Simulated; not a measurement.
# Cl8SbI3, PBE: a self-consistent calculation at fixed positions

Program: an electronic-structure code (development build), plane waves with its own PAW datasets. The cell is strained, with displaced atoms. It was generated, and needn't be a real material.

## Input

Lengths are in Å, energies in eV and positions fractional. Keys for the starting density, mixing and convergence are left out.

```yaml
crystal:
  lattice:
    - [6.771648, -0.003369, 0.019217]
    - [0.991463, 6.658833, 0.003426]
    - [0.9497, 0.075999, 7.341921]
  atoms:
    - { symbol: Cl, position: [0.508761, 0.260657, 0.944655] }
    - { symbol: Cl, position: [0.505268, 0.756388, 0.054337] }
    - { symbol: Cl, position: [0.860539, 0.210075, 0.488234] }
    - { symbol: Cl, position: [0.15717, 0.733147, 0.49989] }
    - { symbol: Cl, position: [0.682043, 0.775184, 0.428332] }
    - { symbol: Cl, position: [0.31405, 0.300416, 0.584844] }
    - { symbol: Sb, position: [0.983733, 0.472535, 0.480083] }
    - { symbol: I, position: [0.958922, 0.031111, 0.998807] }
    - { symbol: I, position: [0.681231, 0.222606, 0.130039] }
    - { symbol: I, position: [0.356164, 0.737462, 0.831318] }
    - { symbol: Cl, position: [0.116651, 0.422982, 0.210555] }
    - { symbol: Cl, position: [0.871907, 0.574946, 0.785877] }
kpoints:
  mp_grid: { grid: [3, 3, 3], shift: [0.5, 0.0, 0.5] }
magnetization:
  spin_polarized: false
scf:
  occupations: { method: fermi_dirac }
  lower_state_search: "off"
hamiltonian:
  pseudopotentials: { kind: paw }
  xc: pbe
total_charge: -2
basis:
  ecutwfc: 420
```

## Result

- Free energy: -37640.2254 eV per cell, -3136.6854 eV per atom (its zero depends on the PAW datasets)
- Energy extrapolated to zero smearing: -37640.1466 eV per cell
- Valence electrons: 124
- k-points at the start of the run: 14
- Spin: not polarised

Electrons near each atom are the smooth valence density's integral over a sphere (radii in Å: Cl 1.28, Sb 1.40, I 1.40). The spheres may overlap, only waves up to 11 Å⁻¹ are summed, and the values aren't ionic charges.

| Atom | Electrons |
|---|---|
| Cl 1 | 6.79 |
| Cl 2 | 6.53 |
| Cl 3 | 6.57 |
| Cl 4 | 6.42 |
| Cl 5 | 6.24 |
| Cl 6 | 6.27 |
| Sb 7 | 14.01 |
| I 8 | 15.49 |
| I 9 | 16.06 |
| I 10 | 15.42 |
| Cl 11 | 6.54 |
| Cl 12 | 6.36 |

Long-wave Fourier components of the smooth valence density, as its integral over the cell times exp(-iG·r), in electrons:

| h k l | d, Å | Re | Im |
|---|---|---|---|
| 0 0 1 | 7.339 | 10.7 | 0.83 |
| 0 1 0 | 6.659 | -7.95 | -4.27 |
| 1 0 0 | 6.643 | 11.0 | 7.31 |
| 1 0 1 | 5.273 | -1.22 | 1.02 |
| 1 1 0 | 5.084 | 14.1 | 0.50 |
| 0 1 1 | 4.958 | 5.07 | -6.57 |
| 0 1 -1 | 4.906 | 41.7 | -1.01 |
| 1 0 -1 | 4.638 | -32.2 | 11.0 |
| 1 1 1 | 4.404 | 41.7 | 5.74 |
| 1 -1 0 | 4.397 | -22.8 | 16.0 |
| 1 1 -1 | 3.986 | 23.8 | -0.81 |
| 1 -1 1 | 3.908 | 11.6 | 6.31 |
| 0 0 2 | 3.670 | 27.4 | 1.26 |
| 1 -1 -1 | 3.648 | 3.62 | -0.16 |

This state isn't known to be the ground state.
